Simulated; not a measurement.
# Cu2Si2Ag2, r2SCAN +U with spin-orbit coupling: a self-consistent calculation at fixed positions

Program: an electronic-structure code (development build), plane waves with its own PAW datasets. The cell is a known structure type with other elements put in, then strained and with its atoms displaced. It was generated, and needn't be a real material.

## Input

Lengths are in Å, energies in eV and positions fractional. Keys for the starting density, mixing and convergence are left out.

```yaml
crystal:
  lattice:
    - [3.987872, 0.023485, 0.023648]
    - [-1.973598, 3.477164, 0.03938]
    - [0.042042, 0.105117, 7.475911]
  atoms:
    - { symbol: Cu, position: [0.352536, 0.663152, 0.25371], spin: 1, spin_axis: [0.00562, 0.01406, 0.99989] }
    - { symbol: Cu, position: [0.661784, 0.32886, 0.75359], spin: 1, spin_axis: [0.00562, 0.01406, 0.99989] }
    - { symbol: Si, position: [0.348184, 0.67407, 0.754761] }
    - { symbol: Si, position: [0.66964, 0.33353, 0.247902] }
    - { symbol: Ag, position: [0.005277, 0.990866, 0.0009] }
    - { symbol: Ag, position: [0.998141, 0.998755, 0.499077] }
kpoints:
  mp_grid: { grid: [5, 5, 3], shift: [0.0, 0.0, 0.0] }
magnetization:
  noncollinear: true
  spin_orbit: true
scf:
  occupations: { method: fermi_dirac }
hamiltonian:
  pseudopotentials: { kind: paw_fr }
  xc: r2scan
  hubbard:
    projectors: all-electron-ortho-atomic
    sites: [{ species: Cu, l: d, u_eff: 2.58 }]
basis:
  ecutwfc: 500
```

## Result

- Free energy: -29726.5010 eV per cell, -4954.4168 eV per atom (its zero depends on the PAW datasets)
- Energy extrapolated to zero smearing: -29726.4676 eV per cell
- Valence electrons: 84
- k-points at the start of the run: 75
- Spin: spinor wavefunctions, with every site's spin moment under 0.01 μB

Electrons near each atom are the smooth valence density's integral over a sphere (radii in Å: Cu 1.40, Si 1.40, Ag 1.40). The spheres may overlap, only waves up to 11 Å⁻¹ are summed, and the values aren't ionic charges.

| Atom | Electrons |
|---|---|
| Cu 1 | 18.76 |
| Cu 2 | 18.75 |
| Si 3 | 3.30 |
| Si 4 | 3.30 |
| Ag 5 | 17.94 |
| Ag 6 | 17.92 |

Eigenvalues of the Hubbard occupation matrices (spin and orbital together):

- Cu 1 3d: 0.96 0.96 0.96 0.96 0.98 0.98 0.98 0.98 0.99 0.99
- Cu 2 3d: 0.96 0.96 0.96 0.97 0.98 0.98 0.98 0.98 0.99 0.99

Long-wave Fourier components of the smooth valence density, as its integral over the cell times exp(-iG·r), in electrons:

| h k l | d, Å | Re | Im |
|---|---|---|---|
| 0 0 1 | 7.473 | 0.12 | -0.20 |
| 0 0 2 | 3.737 | -6.37 | 1.52 |
| 0 1 0 | 3.488 | 11.0 | 0.55 |
| 1 0 0 | 3.479 | 8.73 | 0.58 |
| 1 -1 0 | 3.445 | 12.8 | -0.21 |
| 0 1 1 | 3.196 | 23.9 | 0.64 |
| 1 0 1 | 3.183 | -22.6 | 0.80 |
| 1 -1 -1 | 3.134 | -24.8 | 0.14 |
| 0 1 -1 | 3.126 | -23.8 | -0.48 |
| 1 0 -1 | 3.125 | 22.6 | -0.88 |
| 1 -1 1 | 3.123 | 24.6 | -3.79 |
| 0 1 2 | 2.587 | 36.3 | 0.45 |
| 1 0 2 | 2.577 | 38.1 | -1.66 |
| 1 -1 -2 | 2.538 | 34.2 | -1.25 |

This state isn't known to be the ground state.
